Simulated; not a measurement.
# Ba2TlYF6, r2SCAN: a self-consistent calculation at fixed positions

Program: an electronic-structure code (development build), plane waves with its own PAW datasets. The cell is a known structure type with other elements put in, at an estimated volume. It was generated, and needn't be a real material.

## Input

Lengths are in Å, energies in eV and positions fractional. Keys for the starting density, mixing and convergence are left out.

```yaml
crystal:
  lattice:
    - [0.0, 4.414861, 4.414861]
    - [4.414861, 0.0, 4.414861]
    - [4.414861, 4.414861, 0.0]
  atoms:
    - { symbol: Ba, position: [0.25, 0.25, 0.25] }
    - { symbol: Ba, position: [0.75, 0.75, 0.75] }
    - { symbol: Tl, position: [0.0, 0.0, 0.0] }
    - { symbol: "Y", position: [0.5, 0.5, 0.5] }
    - { symbol: F, position: [0.754, 0.246, 0.246] }
    - { symbol: F, position: [0.246, 0.754, 0.246] }
    - { symbol: F, position: [0.246, 0.754, 0.754] }
    - { symbol: F, position: [0.754, 0.246, 0.754] }
    - { symbol: F, position: [0.246, 0.246, 0.754] }
    - { symbol: F, position: [0.754, 0.754, 0.246] }
kpoints:
  mp_grid: { grid: [4, 4, 4], shift: [0.0, 0.0, 0.0] }
magnetization:
  spin_polarized: false
scf:
  occupations: { method: cold, width: 0.1324 }
  lower_state_search: "off"
hamiltonian:
  pseudopotentials: { kind: paw }
  xc: r2scan
basis:
  ecutwfc: 500
```

## Result

- Free energy: -32113.9909 eV per cell, -3211.3991 eV per atom (its zero depends on the PAW datasets)
- Energy extrapolated to zero smearing: -32113.9802 eV per cell
- Valence electrons: 86
- k-points at the start of the run: 8
- Spin: not polarised

Electrons near each atom are the smooth valence density's integral over a sphere (radii in Å: Ba 1.40, Tl 1.40, Y 1.40, F 0.96). The spheres may overlap, only waves up to 11 Å⁻¹ are summed, and the values aren't ionic charges.

| Atom | Electrons |
|---|---|
| Ba 1 | 7.40 |
| Ba 2 | 7.40 |
| Tl 3 | 11.71 |
| Y 4 | 9.03 |
| F 5 | 6.76 |
| F 6 | 6.76 |
| F 7 | 6.76 |
| F 8 | 6.76 |
| F 9 | 6.76 |
| F 10 | 6.76 |

Long-wave Fourier components of the smooth valence density, as its integral over the cell times exp(-iG·r), in electrons:

| h k l | d, Å | Re | Im |
|---|---|---|---|
| 0 0 1 | 5.098 | 3.20 | 0.00 |
| 0 1 0 | 5.098 | 3.20 | 0.00 |
| 1 0 0 | 5.098 | 3.20 | 0.00 |
| 1 1 1 | 5.098 | 3.20 | 0.00 |
| 0 1 1 | 4.415 | 18.0 | 0.00 |
| 1 0 1 | 4.415 | 18.0 | 0.00 |
| 1 1 0 | 4.415 | 18.0 | 0.00 |
| 0 1 -1 | 3.122 | 8.89 | 0.00 |
| 1 0 -1 | 3.122 | 8.89 | 0.00 |
| 1 1 2 | 3.122 | 8.89 | 0.00 |
| 1 2 1 | 3.122 | 8.89 | 0.00 |
| 1 -1 0 | 3.122 | 8.89 | 0.00 |
| 2 1 1 | 3.122 | 8.89 | 0.00 |
| 0 1 2 | 2.662 | 1.26 | 0.00 |

This state isn't known to be the ground state.
